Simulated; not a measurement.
# Sn2SNi3, r2SCAN: a self-consistent calculation at fixed positions

Program: an electronic-structure code (development build), plane waves with its own PAW datasets. The cell is a crystal's, with a point defect. It was generated, and needn't be a real material.

## Input

Lengths are in Å, energies in eV and positions fractional. Keys for the starting density, mixing and convergence are left out.

```yaml
crystal:
  lattice:
    - [2.736636, 1.598111, 4.593606]
    - [-2.744949, 1.686921, 4.566922]
    - [0.072756, -3.117714, 4.520266]
  atoms:
    - { symbol: Sn, position: [0.486936, 0.503003, 0.508313] }
    - { symbol: S, position: [0.21603, 0.214519, 0.232407] }
    - { symbol: Ni, position: [0.499919, 0.499327, 0.986552] }
    - { symbol: Ni, position: [0.008916, 0.50637, 0.479536] }
    - { symbol: Ni, position: [0.482809, 0.017502, 0.497746] }
    - { symbol: Sn, position: [0.001889, 0.005487, 0.001318] }
kpoints:
  mp_grid: { grid: [4, 4, 4], shift: [0.5, 0.0, 0.0] }
magnetization:
  spin_polarized: false
scf:
  occupations: { method: fermi_dirac }
  lower_state_search: "off"
hamiltonian:
  pseudopotentials: { kind: paw }
  xc: r2scan
basis:
  ecutwfc: 500
```

## Result

- Free energy: -30518.9352 eV per cell, -5086.4892 eV per atom (its zero depends on the PAW datasets)
- Energy extrapolated to zero smearing: -30518.8715 eV per cell
- Valence electrons: 88
- k-points at the start of the run: 32
- Spin: not polarised

Electrons near each atom are the smooth valence density's integral over a sphere (radii in Å: Sn 1.40, S 1.32, Ni 1.38). The spheres may overlap, only waves up to 11 Å⁻¹ are summed, and the values aren't ionic charges.

| Atom | Electrons |
|---|---|
| Sn 1 | 12.12 |
| S 2 | 5.58 |
| Ni 3 | 17.62 |
| Ni 4 | 17.76 |
| Ni 5 | 17.73 |
| Sn 6 | 12.14 |

Long-wave Fourier components of the smooth valence density, as its integral over the cell times exp(-iG·r), in electrons:

| h k l | d, Å | Re | Im |
|---|---|---|---|
| 1 1 1 | 4.559 | 45.1 | 4.93 |
| 0 1 0 | 4.548 | -15.0 | -5.37 |
| 1 0 0 | 4.459 | -14.8 | -7.56 |
| 0 0 1 | 4.459 | -15.2 | -4.50 |
| 1 1 0 | 3.952 | 1.21 | 0.12 |
| 1 0 1 | 3.931 | 0.98 | -1.67 |
| 0 1 1 | 3.826 | 0.96 | -0.89 |
| 1 2 1 | 2.793 | 3.69 | -1.62 |
| 2 1 1 | 2.790 | 3.83 | -1.36 |
| 0 1 -1 | 2.784 | 4.18 | 0.80 |
| 1 1 2 | 2.744 | 3.65 | 0.34 |
| 1 -1 0 | 2.740 | 4.33 | -1.76 |
| 1 0 -1 | 2.707 | 4.06 | 5.91 |
| 2 2 1 | 2.397 | -10.5 | -0.25 |

This state isn't known to be the ground state.
